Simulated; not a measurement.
# NaWO3, PBE: a self-consistent calculation at fixed positions

Program: an electronic-structure code (development build), plane waves with its own PAW datasets. The cell matches entry 4124869 of the Crystallography Open Database, at 1.013 times its volume per atom.

## Input

Lengths are in Å, energies in eV and positions fractional. Keys for the starting density, mixing and convergence are left out.

```yaml
crystal:
  lattice:
    - [3.876309, 0.0, 0.0]
    - [0.0, 3.876309, 0.0]
    - [0.0, 0.0, 3.876309]
  atoms:
    - { symbol: Na, position: [0.0, 0.0, 0.0] }
    - { symbol: W, position: [0.5, 0.5, 0.5] }
    - { symbol: O, position: [0.5, 0.5, 0.0] }
    - { symbol: O, position: [0.0, 0.5, 0.5] }
    - { symbol: O, position: [0.5, 0.0, 0.5] }
kpoints:
  mp_grid: { grid: [5, 5, 5], shift: [0.0, 0.0, 0.0] }
magnetization:
  spin_polarized: false
scf:
  occupations: { method: fermi_dirac }
  lower_state_search: "off"
hamiltonian:
  pseudopotentials: { kind: paw }
  xc: pbe
basis:
  ecutwfc: 420
```

## Result

- Free energy: -13576.6256 eV per cell, -2715.3251 eV per atom (its zero depends on the PAW datasets)
- Energy extrapolated to zero smearing: -13576.5989 eV per cell
- Valence electrons: 41
- k-points at the start of the run: 10
- Spin: not polarised

Electrons near each atom are the smooth valence density's integral over a sphere (radii in Å: Na 1.40, W 1.40, O 0.95). The spheres may overlap, only waves up to 11 Å⁻¹ are summed, and the values aren't ionic charges.

| Atom | Electrons |
|---|---|
| Na 1 | 8.23 |
| W 2 | 13.41 |
| O 3 | 5.81 |
| O 4 | 5.81 |
| O 5 | 5.81 |

Long-wave Fourier components of the smooth valence density, as its integral over the cell times exp(-iG·r), in electrons:

| h k l | d, Å | Re | Im |
|---|---|---|---|
| 0 0 1 | 3.876 | -6.87 | 0.00 |
| 0 1 0 | 3.876 | -6.87 | 0.00 |
| 1 0 0 | 3.876 | -6.87 | 0.00 |
| 0 1 1 | 2.741 | 8.60 | 0.00 |
| 0 1 -1 | 2.741 | 8.60 | 0.00 |
| 1 0 1 | 2.741 | 8.60 | 0.00 |
| 1 0 -1 | 2.741 | 8.60 | 0.00 |
| 1 1 0 | 2.741 | 8.60 | 0.00 |
| 1 -1 0 | 2.741 | 8.60 | 0.00 |
| 1 1 1 | 2.238 | 11.4 | 0.00 |
| 1 1 -1 | 2.238 | 11.4 | 0.00 |
| 1 -1 1 | 2.238 | 11.4 | 0.00 |
| 1 -1 -1 | 2.238 | 11.4 | 0.00 |
| 0 0 2 | 1.938 | 17.6 | 0.00 |

This state isn't known to be the ground state.
